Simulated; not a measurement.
# Eu2C2Sn8, r2SCAN +U: a self-consistent calculation at fixed positions

Program: an electronic-structure code (development build), plane waves with its own PAW datasets. The cell is a known structure type with other elements put in, at an estimated volume. It was generated, and needn't be a real material.

## Input

Lengths are in Å, energies in eV and positions fractional. Keys for the starting density, mixing and convergence are left out.

```yaml
crystal:
  lattice:
    - [0.0, 6.838231, 0.0]
    - [6.838231, 0.0, 0.0]
    - [3.419116, 3.419116, -5.898445]
  atoms:
    - { symbol: Eu, position: [0.0, 0.0, 0.0] }
    - { symbol: Eu, position: [0.5, 0.5, 0.0] }
    - { symbol: C, position: [0.25, 0.25, 0.5] }
    - { symbol: C, position: [0.75, 0.75, 0.5] }
    - { symbol: Sn, position: [0.70492, 0.52566, 0.26942] }
    - { symbol: Sn, position: [0.52566, 0.02566, 0.26942] }
    - { symbol: Sn, position: [0.02566, 0.20492, 0.26942] }
    - { symbol: Sn, position: [0.20492, 0.70492, 0.26942] }
    - { symbol: Sn, position: [0.79508, 0.29508, 0.73058] }
    - { symbol: Sn, position: [0.97434, 0.79508, 0.73058] }
    - { symbol: Sn, position: [0.47434, 0.97434, 0.73058] }
    - { symbol: Sn, position: [0.29508, 0.47434, 0.73058] }
kpoints:
  mp_grid: { grid: [3, 3, 3], shift: [0.0, 0.0, 0.5] }
magnetization:
  spin_polarized: false
scf:
  occupations: { method: fermi_dirac }
hamiltonian:
  pseudopotentials: { kind: paw }
  xc: r2scan
  hubbard:
    projectors: all-electron-ortho-atomic
    sites: [{ species: C, l: p, u_eff: 5.86 }]
basis:
  ecutwfc: 500
```

## Result

- Free energy: -66340.4968 eV per cell, -5528.3747 eV per atom (its zero depends on the PAW datasets)
- Energy extrapolated to zero smearing: -66340.2571 eV per cell
- Valence electrons: 154
- k-points at the start of the run: 14 (the crystal's symmetry wasn't imposed)
- Spin: not polarised

Electrons near each atom are the smooth valence density's integral over a sphere (radii in Å: Eu 1.40, C 1.06, Sn 1.40). The spheres may overlap, only waves up to 11 Å⁻¹ are summed, and the values aren't ionic charges.

| Atom | Electrons |
|---|---|
| Eu 1 | 14.97 |
| Eu 2 | 14.97 |
| C 3 | 3.16 |
| C 4 | 3.16 |
| Sn 5 | 12.21 |
| Sn 6 | 12.22 |
| Sn 7 | 12.22 |
| Sn 8 | 12.22 |
| Sn 9 | 12.22 |
| Sn 10 | 12.22 |
| Sn 11 | 12.22 |
| Sn 12 | 12.21 |

Eigenvalues of the Hubbard occupation matrices (for one spin):

- C 3 2p: 0.37 0.38 0.61
- C 4 2p: 0.37 0.38 0.61

Long-wave Fourier components of the smooth valence density, as its integral over the cell times exp(-iG·r), in electrons:

| h k l | d, Å | Re | Im |
|---|---|---|---|
| 0 0 1 | 5.898 | 10.0 | 0.00 |
| 1 -1 0 | 4.835 | 7.78 | 0.00 |
| 1 1 1 | 4.835 | 7.78 | 0.00 |
| 1 1 2 | 3.740 | 19.9 | 0.00 |
| 1 -1 1 | 3.740 | 19.9 | 0.00 |
| 1 -1 -1 | 3.740 | 19.9 | 0.00 |
| 1 1 0 | 3.740 | 19.9 | 0.00 |
| 0 2 1 | 3.419 | -4.43 | 0.00 |
| 2 0 1 | 3.419 | -4.43 | 0.00 |
| 1 2 2 | 2.960 | 32.5 | 0.00 |
| 2 1 2 | 2.960 | -32.5 | 0.00 |
| 1 -2 -1 | 2.960 | -32.5 | 0.00 |
| 2 -1 1 | 2.960 | 32.5 | 0.00 |
| 1 -2 0 | 2.960 | -32.5 | 0.00 |

A later search on this cell and these settings reached a state 1.5 meV per atom lower, so the state above isn't the ground state.
